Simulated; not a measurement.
# Pd2Ca4, a composed functional: a self-consistent calculation at fixed positions

Program: an electronic-structure code (development build), plane waves with its own PAW datasets. The cell is a known structure type with other elements put in, at an estimated volume. It was generated, and needn't be a real material.

## Input

Lengths are in Å, energies in eV and positions fractional. Keys for the starting density, mixing and convergence are left out.

```yaml
crystal:
  lattice:
    - [5.83302689, 0.0, 0.0]
    - [0.0, 5.83302689, 0.0]
    - [0.0, 0.0, 4.08963083]
  atoms:
    - { symbol: Pd, position: [0.0, 0.0, 0.0] }
    - { symbol: Pd, position: [0.5, 0.5, 0.5] }
    - { symbol: Ca, position: [0.3077, 0.3077, 0.0] }
    - { symbol: Ca, position: [0.1923, 0.8077, 0.5] }
    - { symbol: Ca, position: [0.6923, 0.6923, 0.0] }
    - { symbol: Ca, position: [0.8077, 0.1923, 0.5] }
kpoints:
  mp_grid: { grid: [3, 3, 5], shift: [0.0, 0.0, 0.5] }
magnetization:
  spin_polarized: false
scf:
  occupations: { method: gaussian, width: 0.1275 }
  lower_state_search: "off"
hamiltonian:
  pseudopotentials: { kind: paw }
  xc: { exchange: r2scan, correlation: pbe }
basis:
  ecutwfc: 500
```

## Result

- Free energy: -21256.6272 eV per cell, -3542.7712 eV per atom (its zero depends on the PAW datasets)
- Energy extrapolated to zero smearing: -21256.6181 eV per cell
- Valence electrons: 76
- k-points at the start of the run: 9
- Spin: not polarised

Electrons near each atom are the smooth valence density's integral over a sphere (radii in Å: Pd 1.40, Ca 1.40). The spheres may overlap, only waves up to 11 Å⁻¹ are summed, and the values aren't ionic charges.

| Atom | Electrons |
|---|---|
| Pd 1 | 17.68 |
| Pd 2 | 17.68 |
| Ca 3 | 8.75 |
| Ca 4 | 8.75 |
| Ca 5 | 8.75 |
| Ca 6 | 8.75 |

Long-wave Fourier components of the smooth valence density, as its integral over the cell times exp(-iG·r), in electrons:

| h k l | d, Å | Re | Im |
|---|---|---|---|
| 1 1 0 | 4.125 | 32.0 | 0.00 |
| 1 -1 0 | 4.125 | 32.0 | 0.00 |
| 0 1 1 | 3.349 | 16.8 | 0.00 |
| 0 1 -1 | 3.349 | 16.8 | 0.00 |
| 1 0 1 | 3.349 | 16.8 | 0.00 |
| 1 0 -1 | 3.349 | 16.8 | 0.00 |
| 0 2 0 | 2.917 | 6.37 | 0.00 |
| 2 0 0 | 2.917 | 6.37 | 0.00 |
| 1 1 1 | 2.904 | -19.0 | 0.00 |
| 1 1 -1 | 2.904 | -19.0 | 0.00 |
| 1 -1 1 | 2.904 | 19.0 | 0.00 |
| 1 -1 -1 | 2.904 | 19.0 | 0.00 |
| 1 2 0 | 2.609 | 12.3 | 0.00 |
| 1 -2 0 | 2.609 | -12.3 | 0.00 |

This state isn't known to be the ground state.
